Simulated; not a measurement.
# SrBi2O6, a composed functional: a self-consistent calculation at fixed positions

Program: an electronic-structure code (development build), plane waves with its own PAW datasets. The cell is strained, with displaced atoms. It was generated, and needn't be a real material.

## Input

Lengths are in Å, energies in eV and positions fractional. Keys for the starting density, mixing and convergence are left out.

```yaml
crystal:
  lattice:
    - [2.83928, 4.886412, -0.016182]
    - [-2.756401, 4.838562, -0.046556]
    - [0.029274, -0.03491, 5.418427]
  atoms:
    - { symbol: Sr, position: [0.005565, 0.980832, 0.998618] }
    - { symbol: Bi, position: [0.334247, 0.341138, 0.480914] }
    - { symbol: Bi, position: [0.66489, 0.642655, 0.482073] }
    - { symbol: O, position: [0.626699, 0.368688, 0.263625] }
    - { symbol: O, position: [0.970401, 0.650668, 0.295639] }
    - { symbol: O, position: [0.380674, 0.981509, 0.280729] }
    - { symbol: O, position: [0.976016, 0.41676, 0.718159] }
    - { symbol: O, position: [0.390481, 0.633434, 0.714885] }
    - { symbol: O, position: [0.607419, 0.001704, 0.749276] }
kpoints:
  mp_grid: { grid: [2, 3, 2], shift: [0, 0, 0] }
magnetization:
  spin_polarized: false
scf:
  occupations: { method: fermi_dirac, width: 0.0703 }
hamiltonian:
  pseudopotentials: { kind: paw }
  xc: { exchange: pbe, correlation: pbe, exx: { coeff: 0.448 } }
basis:
  ecutwfc: 420
```

## Result

The hybrid ran on the mesh above. Its free energy and density were then corrected to a 4×4×4 mesh, by adding the change that a PBE run showed between the two meshes.

- Free energy: -31741.9811 eV per cell, -3526.8868 eV per atom (its zero depends on the PAW datasets)
- Valence electrons: 76
- k-points at the start of the run: 8
- Spin: not polarised

Electrons near each atom are the smooth valence density's integral over a sphere (radii in Å: Sr 1.40, Bi 1.40, O 0.95). The spheres may overlap, only waves up to 11 Å⁻¹ are summed, and the values aren't ionic charges.

| Atom | Electrons |
|---|---|
| Sr 1 | 7.95 |
| Bi 2 | 12.80 |
| Bi 3 | 13.29 |
| O 4 | 5.75 |
| O 5 | 5.73 |
| O 6 | 5.70 |
| O 7 | 5.68 |
| O 8 | 5.71 |
| O 9 | 5.57 |

Long-wave Fourier components of the smooth valence density, as its integral over the cell times exp(-iG·r), in electrons:

| h k l | d, Å | Re | Im |
|---|---|---|---|
| 0 0 1 | 5.418 | -21.2 | -2.36 |
| 1 0 0 | 4.886 | -9.88 | 1.74 |
| 1 1 0 | 4.862 | -7.22 | -0.88 |
| 0 1 0 | 4.814 | -10.3 | 2.54 |
| 1 1 -1 | 3.642 | 13.5 | 1.71 |
| 1 0 1 | 3.634 | 14.6 | 1.09 |
| 0 1 -1 | 3.627 | 18.3 | -0.14 |
| 1 0 -1 | 3.623 | 14.0 | -0.16 |
| 1 1 1 | 3.595 | 14.1 | 1.05 |
| 0 1 1 | 3.570 | 17.3 | -0.03 |
| 2 1 0 | 2.826 | 5.85 | 1.14 |
| 1 -1 0 | 2.797 | 5.75 | -3.71 |
| 1 2 0 | 2.784 | 8.18 | 1.56 |
| 0 0 2 | 2.709 | -5.68 | 4.35 |

This state isn't known to be the ground state.
